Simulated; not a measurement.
# Sc3CoC4, a composed functional: a self-consistent calculation at fixed positions

Program: an electronic-structure code (development build), plane waves with its own PAW datasets. The cell is strained, with displaced atoms. It was generated, and needn't be a real material.

## Input

Lengths are in Å, energies in eV and positions fractional. Keys for the starting density, mixing and convergence are left out.

```yaml
crystal:
  lattice:
    - [-0.071271, 4.430025, 0.002931]
    - [3.439771, -0.055173, 0.03084]
    - [1.629636, 2.183408, -6.000878]
  atoms:
    - { symbol: Sc, position: [0.993459, 0.499453, 0.000126] }
    - { symbol: Sc, position: [0.701199, 0.684482, 0.622717] }
    - { symbol: Sc, position: [0.309368, 0.310817, 0.375817] }
    - { symbol: Co, position: [0.508557, 0.013808, 0.996847] }
    - { symbol: C, position: [0.028394, 0.877262, 0.244184] }
    - { symbol: C, position: [0.705271, 0.881606, 0.251539] }
    - { symbol: C, position: [0.961609, 0.136144, 0.740207] }
    - { symbol: C, position: [0.291095, 0.121474, 0.750122] }
kpoints:
  mp_grid: { grid: [4, 5, 3], shift: [0.0, 0.0, 0.0] }
magnetization:
  spin_polarized: false
scf:
  occupations: { method: methfessel_paxton, width: 0.1898 }
  lower_state_search: "off"
hamiltonian:
  pseudopotentials: { kind: paw }
  xc:
    exchange: { pbe: { weight: 1.0, kappa: 0.871, mu: 0.1944 } }
    correlation: { pbe: { weight: 1.0, beta: 0.0891 } }
basis:
  ecutwfc: 420
```

## Result

- Free energy: -12492.8694 eV per cell, -1561.6087 eV per atom (its zero depends on the PAW datasets)
- Energy extrapolated to zero smearing: -12492.8707 eV per cell
- Valence electrons: 66
- k-points at the start of the run: 31
- Spin: not polarised

Electrons near each atom are the smooth valence density's integral over a sphere (radii in Å: Sc 1.40, Co 1.39, C 1.06). The spheres may overlap, only waves up to 11 Å⁻¹ are summed, and the values aren't ionic charges.

| Atom | Electrons |
|---|---|
| Sc 1 | 9.92 |
| Sc 2 | 9.83 |
| Sc 3 | 9.80 |
| Co 4 | 17.05 |
| C 5 | 4.12 |
| C 6 | 4.13 |
| C 7 | 4.05 |
| C 8 | 4.00 |

Long-wave Fourier components of the smooth valence density, as its integral over the cell times exp(-iG·r), in electrons:

| h k l | d, Å | Re | Im |
|---|---|---|---|
| 0 0 1 | 6.017 | 11.6 | 0.25 |
| 1 0 0 | 4.158 | -7.49 | 1.45 |
| 1 0 1 | 4.154 | -8.73 | 0.93 |
| 0 1 0 | 3.322 | 8.28 | -1.44 |
| 0 1 1 | 3.290 | 8.40 | -1.04 |
| 0 0 2 | 3.009 | 9.89 | 0.06 |
| 1 0 -1 | 2.976 | 1.59 | 0.68 |
| 1 0 2 | 2.970 | 2.29 | -0.44 |
| 1 -1 0 | 2.759 | -1.90 | -0.97 |
| 1 1 1 | 2.674 | -1.50 | 1.10 |
| 0 1 -1 | 2.634 | 10.4 | -0.86 |
| 0 1 2 | 2.587 | 10.3 | -0.42 |
| 1 -1 1 | 2.521 | -23.9 | -0.85 |
| 1 -1 -1 | 2.495 | -24.8 | 0.07 |

This state isn't known to be the ground state.
